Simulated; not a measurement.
# Os2Ga4, PBEsol +U with spin-orbit coupling: a self-consistent calculation at fixed positions

Program: an electronic-structure code (development build), plane waves with its own PAW datasets. The cell matches entry 1522721 of the Crystallography Open Database, at 1.018 times its volume per atom.

## Input

Lengths are in Å, energies in eV and positions fractional. Keys for the starting density, mixing and convergence are left out.

```yaml
crystal:
  lattice:
    - [0.0, 4.768095, 0.0]
    - [0.0, -2.384047, 4.399423]
    - [4.145426, 2.384047, 0.0]
  atoms:
    - { symbol: Os, position: [0.0, 0.0, 0.0], spin: 2, spin_axis: [0.86687, 0.49854, 0.0] }
    - { symbol: Os, position: [0.25, 0.5, 0.5], spin: 2, spin_axis: [0.86687, 0.49854, 0.0] }
    - { symbol: Ga, position: [0.67, 0.0, 0.66] }
    - { symbol: Ga, position: [0.33, 0.0, 0.34] }
    - { symbol: Ga, position: [0.58, 0.5, 0.84] }
    - { symbol: Ga, position: [0.92, 0.5, 0.16] }
kpoints:
  mp_grid: { grid: [5, 4, 4], shift: [0.0, 0.5, 0.5] }
magnetization:
  noncollinear: true
  spin_orbit: true
scf:
  occupations: { method: fermi_dirac, width: 0.1438 }
hamiltonian:
  pseudopotentials: { kind: paw_fr }
  xc: pbesol
  hubbard:
    projectors: all-electron-ortho-atomic
    sites: [{ species: Os, l: d, u_eff: 3.25 }]
basis:
  ecutwfc: 420
```

## Result

- Free energy: -37527.2905 eV per cell, -6254.5484 eV per atom (its zero depends on the PAW datasets)
- Energy extrapolated to zero smearing: -37527.2794 eV per cell
- Valence electrons: 84
- k-points at the start of the run: 40
- Spin: spinor wavefunctions, with every site's spin moment under 0.01 μB

Electrons near each atom are the smooth valence density's integral over a sphere (radii in Å: Os 1.40, Ga 1.40). The spheres may overlap, only waves up to 11 Å⁻¹ are summed, and the values aren't ionic charges.

| Atom | Electrons |
|---|---|
| Os 1 | 14.98 |
| Os 2 | 14.98 |
| Ga 3 | 12.44 |
| Ga 4 | 12.44 |
| Ga 5 | 12.44 |
| Ga 6 | 12.44 |

Eigenvalues of the Hubbard occupation matrices (spin and orbital together):

- Os 1 5d: 0.65 0.65 0.70 0.70 0.71 0.71 0.79 0.79 0.81 0.81
- Os 2 5d: 0.65 0.65 0.70 0.70 0.71 0.71 0.79 0.79 0.81 0.81

Long-wave Fourier components of the smooth valence density, as its integral over the cell times exp(-iG·r), in electrons:

| h k l | d, Å | Re | Im |
|---|---|---|---|
| 1 -1 0 | 3.741 | 1.33 | 1.33 |
| 1 0 0 | 3.741 | 1.33 | -1.33 |
| 1 -1 1 | 3.741 | 1.33 | -1.33 |
| 1 0 1 | 3.741 | 1.33 | 1.33 |
| 0 1 1 | 3.017 | -1.08 | 0.00 |
| 0 1 -1 | 3.017 | -1.08 | 0.00 |
| 1 -2 0 | 2.392 | -0.73 | 0.73 |
| 1 1 0 | 2.392 | -0.73 | -0.73 |
| 1 -2 1 | 2.392 | -0.73 | -0.73 |
| 1 1 1 | 2.392 | -0.73 | 0.73 |
| 1 0 -1 | 2.307 | 21.9 | 21.9 |
| 1 -1 -1 | 2.307 | 21.9 | -21.9 |
| 1 0 2 | 2.307 | 21.9 | -21.9 |
| 1 -1 2 | 2.307 | 21.9 | 21.9 |

This state isn't known to be the ground state.
